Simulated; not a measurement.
# PrSe, r2SCAN: a self-consistent calculation at fixed positions

Program: an electronic-structure code (development build), plane waves with its own PAW datasets. The cell is a known structure type with other elements put in, then strained and with its atoms displaced. It was generated, and needn't be a real material.

## Input

Lengths are in Å, energies in eV and positions fractional. Keys for the starting density, mixing and convergence are left out.

```yaml
crystal:
  lattice:
    - [0.060039, 2.903692, 2.748475]
    - [2.89567, 0.002741, 2.805773]
    - [2.889167, 2.954488, 0.009243]
  atoms:
    - { symbol: Pr, position: [0.945204, 0.052115, 0.01431] }
    - { symbol: Se, position: [0.509602, 0.466616, 0.567683] }
kpoints:
  mp_grid: { grid: [6, 5, 5], shift: [0.5, 0.5, 0.0] }
magnetization:
  spin_polarized: false
scf:
  occupations: { method: fermi_dirac }
  lower_state_search: standard
hamiltonian:
  pseudopotentials: { kind: paw }
  xc: r2scan
basis:
  ecutwfc: 500
```

## Result

- Free energy: -12429.1193 eV per cell, -6214.5597 eV per atom (its zero depends on the PAW datasets)
- Energy extrapolated to zero smearing: -12428.9808 eV per cell
- Valence electrons: 29
- k-points at the start of the run: 75
- Spin: not polarised

Electrons near each atom are the smooth valence density's integral over a sphere (radii in Å: Pr 1.40, Se 1.40). The spheres may overlap, only waves up to 11 Å⁻¹ are summed, and the values aren't ionic charges.

| Atom | Electrons |
|---|---|
| Pr 1 | 10.61 |
| Se 2 | 15.43 |

Long-wave Fourier components of the smooth valence density, as the integral over the cell of the density times exp(-iG·r), in electrons:

| h k l | d, Å | Re | Im |
|---|---|---|---|
| 1 1 1 | 3.321 | -4.81 | 2.72 |
| 0 1 0 | 3.318 | -5.32 | -4.52 |
| 0 0 1 | 3.304 | -4.23 | 4.24 |
| 1 0 0 | 3.228 | -5.61 | 2.80 |
| 1 0 1 | 2.927 | 14.7 | -3.66 |
| 0 1 1 | 2.861 | 15.1 | -4.38 |
| 1 1 0 | 2.772 | 15.2 | 1.63 |
| 1 1 2 | 2.066 | 8.75 | -5.61 |
| 0 1 -1 | 2.030 | 8.80 | 4.10 |
| 1 -1 0 | 2.027 | 9.57 | -0.56 |
| 1 2 1 | 2.015 | 10.1 | -1.47 |
| 2 1 1 | 1.996 | 9.60 | -1.92 |
| 1 0 -1 | 1.968 | 9.23 | 3.70 |
| 1 0 2 | 1.766 | -2.61 | 5.59 |

This state isn't known to be the ground state. Spin polarisation was switched off, and a magnetic state may lie much lower.
